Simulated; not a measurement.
# AuMnS2, a composed functional: a self-consistent calculation at fixed positions

Program: an electronic-structure code (development build), plane waves with its own PAW datasets. The cell is a known structure type with other elements put in, then strained and with its atoms displaced. It was generated, and needn't be a real material.

## Input

Lengths are in Å, energies in eV and positions fractional. Keys for the starting density, mixing and convergence are left out.

```yaml
crystal:
  lattice:
    - [1.731333, 2.88598, -0.088709]
    - [-1.771597, 2.909226, -0.041488]
    - [-1.855191, 0.823053, 7.270024]
  atoms:
    - { symbol: Au, position: [0.808529, 0.365601, 0.485601] }
    - { symbol: Mn, position: [0.298434, 0.316843, 0.998521], spin: 4.5 }
    - { symbol: S, position: [0.835084, 0.140195, 0.805296] }
    - { symbol: S, position: [0.670644, 0.630946, 0.185181] }
kpoints:
  mp_grid: { grid: [6, 6, 3], shift: [0, 0, 0] }
magnetization:
  spin_polarized: true
scf:
  occupations: { method: fermi_dirac, width: 0.0658 }
hamiltonian:
  pseudopotentials: { kind: paw }
  xc: { exchange: pbe, correlation: pbe, exx: { coeff: 0.169 } }
basis:
  ecutwfc: 420
```

## Result

- Free energy: -18854.0121 eV per cell, -4713.5030 eV per atom (its zero depends on the PAW datasets)
- Energy extrapolated to zero smearing: -18854.0098 eV per cell
- Valence electrons: 46
- k-points at the start of the run: 56
- Spin: collinear
- Total spin moment of the cell: about 4.0 μB

Electrons near each atom are the smooth valence density's integral over a sphere (radii in Å: Au 1.40, Mn 1.40, S 1.32). The spheres may overlap, only waves up to 11 Å⁻¹ are summed, and the values aren't ionic charges. The spin moments are the program's own, from other spheres that don't overlap.

| Atom | Electrons | Spin moment, μB |
|---|---|---|
| Au 1 | 17.95 | -0.01 |
| Mn 2 | 14.51 | 3.59 |
| S 3 | 5.48 | -0.05 |
| S 4 | 5.69 | -0.03 |

Long-wave Fourier components of the smooth valence density, as its integral over the cell times exp(-iG·r), in electrons:

| h k l | d, Å | Re | Im |
|---|---|---|---|
| 0 0 1 | 7.261 | 0.40 | -1.32 |
| 0 0 2 | 3.630 | 19.7 | 2.37 |
| 0 1 1 | 2.988 | 6.31 | 3.16 |
| 1 0 0 | 2.932 | 1.12 | 5.33 |
| 1 0 -1 | 2.906 | -8.16 | -20.5 |
| 0 1 0 | 2.906 | -11.8 | -17.8 |
| 1 1 0 | 2.887 | -0.76 | -5.27 |
| 1 1 1 | 2.768 | -15.0 | 17.5 |
| 0 1 2 | 2.639 | -6.95 | -15.6 |
| 1 1 -1 | 2.604 | -8.42 | 12.7 |
| 1 0 1 | 2.563 | -5.47 | -15.5 |
| 1 0 -2 | 2.512 | 1.93 | -3.80 |
| 0 1 -1 | 2.479 | 0.77 | -3.72 |
| 0 0 3 | 2.420 | -3.26 | -2.60 |

This state isn't known to be the ground state.
